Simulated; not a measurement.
# Be2S2CeOs, PBE: a self-consistent calculation at fixed positions

Program: an electronic-structure code (development build), plane waves with its own PAW datasets. The cell is a stack of two films. It was generated, and needn't be a real material.

## Input

Lengths are in Å, energies in eV and positions fractional. Keys for the starting density, mixing and convergence are left out.

```yaml
crystal:
  lattice:
    - [3.872498, 0.005904, -0.015371]
    - [1.931136, -3.308158, -0.024228]
    - [-0.036924, 0.045886, 9.17253]
  atoms:
    - { symbol: Be, position: [0.665091, 0.624212, 0.077523] }
    - { symbol: Be, position: [0.016516, 0.965333, 0.358128] }
    - { symbol: S, position: [0.981402, 0.033947, 0.161409] }
    - { symbol: S, position: [0.242959, 0.348409, 0.421578] }
    - { symbol: Ce, position: [0.52765, 0.790033, 0.64005] }
    - { symbol: Os, position: [0.098942, 0.562481, 0.849457] }
kpoints:
  mp_grid: { grid: [5, 5, 2], shift: [0.0, 0.5, 0.5] }
magnetization:
  spin_polarized: false
scf:
  occupations: { method: fermi_dirac }
  lower_state_search: "off"
hamiltonian:
  pseudopotentials: { kind: paw }
  xc: pbe
basis:
  ecutwfc: 420
```

## Result

- Free energy: -19949.9307 eV per cell, -3324.9884 eV per atom (its zero depends on the PAW datasets)
- Energy extrapolated to zero smearing: -19949.8483 eV per cell
- Valence electrons: 44
- k-points at the start of the run: 25
- Spin: not polarised

Electrons near each atom are the smooth valence density's integral over a sphere (radii in Å: Be 1.31, S 1.32, Ce 1.40, Os 1.40). The spheres may overlap, only waves up to 11 Å⁻¹ are summed, and the values aren't ionic charges.

| Atom | Electrons |
|---|---|
| Be 1 | 1.59 |
| Be 2 | 2.49 |
| S 3 | 5.51 |
| S 4 | 5.46 |
| Ce 5 | 9.47 |
| Os 6 | 14.53 |

Long-wave Fourier components of the smooth valence density, as its integral over the cell times exp(-iG·r), in electrons:

| h k l | d, Å | Re | Im |
|---|---|---|---|
| 0 0 1 | 9.172 | 0.52 | 11.0 |
| 0 0 2 | 4.586 | -4.73 | 4.23 |
| 1 0 0 | 3.347 | 6.54 | -7.19 |
| 1 1 0 | 3.338 | -6.64 | 4.45 |
| 0 1 0 | 3.311 | -6.46 | 6.39 |
| 1 1 -1 | 3.149 | 4.30 | 13.0 |
| 1 0 -1 | 3.146 | 5.46 | -0.23 |
| 1 0 1 | 3.143 | 11.2 | -0.79 |
| 1 1 1 | 3.125 | -1.25 | -1.88 |
| 0 1 -1 | 3.124 | 4.36 | 9.09 |
| 0 1 1 | 3.104 | -11.6 | -6.97 |
| 0 0 3 | 3.057 | -7.12 | 1.26 |
| 1 1 -2 | 2.714 | 10.8 | 4.48 |
| 1 0 -2 | 2.706 | -9.94 | -8.23 |

This state isn't known to be the ground state.
